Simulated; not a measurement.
# Zr2N2Br2, r2SCAN0: a self-consistent calculation at fixed positions

Program: an electronic-structure code (development build), plane waves with its own PAW datasets. The cell is strained, with displaced atoms. It was generated, and needn't be a real material.

## Input

Lengths are in Å, energies in eV and positions fractional. Keys for the starting density, mixing and convergence are left out.

```yaml
crystal:
  lattice:
    - [4.052894, 0.106352, 0.009329]
    - [0.092528, 3.454601, 0.020929]
    - [0.01972, 0.050853, 8.894455]
  atoms:
    - { symbol: Zr, position: [0.05516, 0.479858, 0.109232] }
    - { symbol: Zr, position: [0.479775, 0.025546, 0.891972] }
    - { symbol: "N", position: [0.994346, 0.046059, 0.953803] }
    - { symbol: "N", position: [0.512036, 0.443169, 0.034427] }
    - { symbol: Br, position: [0.947284, 0.942368, 0.353106] }
    - { symbol: Br, position: [0.464879, 0.499105, 0.634921] }
kpoints:
  mp_grid: { grid: [3, 3, 1], shift: [0, 0, 0] }
magnetization:
  spin_polarized: false
scf:
  occupations: { method: fermi_dirac }
hamiltonian:
  pseudopotentials: { kind: paw }
  xc: r2scan0
basis:
  ecutwfc: 500
```

## Result

The hybrid ran on the mesh above. Its free energy and density were then corrected to a 5×5×2 mesh, by adding the change that an r2SCAN run showed between the two meshes.

- Free energy: -14752.3426 eV per cell, -2458.7238 eV per atom (its zero depends on the PAW datasets)
- Valence electrons: 48
- k-points at the start of the run: 5
- Spin: not polarised

Electrons near each atom are the smooth valence density's integral over a sphere (radii in Å: Zr 1.40, N 1.02, Br 1.40). The spheres may overlap, only waves up to 11 Å⁻¹ are summed, and the values aren't ionic charges.

| Atom | Electrons |
|---|---|
| Zr 1 | 10.26 |
| Zr 2 | 10.39 |
| N 3 | 5.10 |
| N 4 | 5.19 |
| Br 5 | 6.13 |
| Br 6 | 6.12 |

Long-wave Fourier components of the smooth valence density, as its integral over the cell times exp(-iG·r), in electrons:

| h k l | d, Å | Re | Im |
|---|---|---|---|
| 0 0 1 | 8.894 | 18.0 | 0.02 |
| 0 0 2 | 4.447 | 9.16 | 0.36 |
| 1 0 0 | 4.049 | -0.49 | -2.69 |
| 1 0 1 | 3.690 | 0.69 | -14.9 |
| 1 0 -1 | 3.679 | -0.86 | 10.0 |
| 0 1 0 | 3.451 | -0.18 | -3.18 |
| 0 1 1 | 3.230 | 1.48 | 0.24 |
| 0 1 -1 | 3.205 | -0.77 | -9.01 |
| 1 0 2 | 3.000 | -3.45 | -2.76 |
| 1 0 -2 | 2.988 | 1.80 | 1.73 |
| 0 0 3 | 2.965 | 5.06 | 1.22 |
| 0 1 2 | 2.742 | -1.02 | 15.2 |
| 0 1 -2 | 2.711 | 0.22 | -19.9 |
| 1 1 0 | 2.698 | 0.10 | 3.37 |

This state isn't known to be the ground state.
